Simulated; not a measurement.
# HClFe2Al2, LDA: a self-consistent calculation at fixed positions

Program: an electronic-structure code (development build), plane waves with its own PAW datasets. The cell is a stack of two films. It was generated, and needn't be a real material.

## Input

Lengths are in Å, energies in eV and positions fractional. Keys for the starting density, mixing and convergence are left out.

```yaml
crystal:
  lattice:
    - [3.289069, 0.067226, 0.06659]
    - [0.992131, 3.027463, 0.239375]
    - [0.17892, 0.641153, 9.067153]
  atoms:
    - { symbol: H, position: [0.390005, 0.91271, 0.312845] }
    - { symbol: Cl, position: [0.689861, 0.288958, 0.107199] }
    - { symbol: Fe, position: [0.152924, 0.592212, 0.525821] }
    - { symbol: Fe, position: [0.155196, 0.610105, 0.790998] }
    - { symbol: Al, position: [0.655612, 0.144796, 0.652664] }
    - { symbol: Al, position: [0.660484, 0.147929, 0.925681] }
kpoints:
  mp_grid: { grid: [6, 6, 2], shift: [0.0, 0.5, 0.0] }
magnetization:
  spin_polarized: false
scf:
  occupations: { method: fermi_dirac }
hamiltonian:
  pseudopotentials: { kind: paw }
  xc: lda
basis:
  ecutwfc: 420
```

## Result

- Free energy: -10920.0041 eV per cell, -1820.0007 eV per atom (its zero depends on the PAW datasets)
- Energy extrapolated to zero smearing: -10919.8620 eV per cell
- Valence electrons: 46
- k-points at the start of the run: 36
- Spin: not polarised

Electrons near each atom are the smooth valence density's integral over a sphere (radii in Å: H 0.66, Cl 1.28, Fe 1.40, Al 1.40). The spheres may overlap, only waves up to 11 Å⁻¹ are summed, and the values aren't ionic charges.

| Atom | Electrons |
|---|---|
| H 1 | 0.46 |
| Cl 2 | 6.43 |
| Fe 3 | 15.65 |
| Fe 4 | 16.22 |
| Al 5 | 3.01 |
| Al 6 | 3.52 |

Long-wave Fourier components of the smooth valence density, as its integral over the cell times exp(-iG·r), in electrons:

| h k l | d, Å | Re | Im |
|---|---|---|---|
| 0 0 1 | 8.992 | -5.76 | 15.6 |
| 0 0 2 | 4.496 | 1.86 | -2.26 |
| 1 0 0 | 3.104 | 10.7 | -15.3 |
| 0 0 3 | 2.997 | -18.4 | -5.07 |
| 0 1 0 | 2.984 | -18.1 | 9.54 |
| 0 1 1 | 2.961 | -2.95 | -16.9 |
| 1 0 -1 | 2.942 | -17.3 | 1.46 |
| 1 0 1 | 2.927 | 6.13 | 17.5 |
| 0 1 -1 | 2.719 | 14.8 | 2.71 |
| 0 1 2 | 2.667 | -6.14 | -1.51 |
| 1 1 0 | 2.626 | 3.65 | 21.6 |
| 1 1 1 | 2.605 | -9.62 | -7.61 |
| 1 0 -2 | 2.564 | -3.62 | -1.25 |
| 1 0 2 | 2.545 | 4.54 | 1.91 |

This state isn't known to be the ground state.
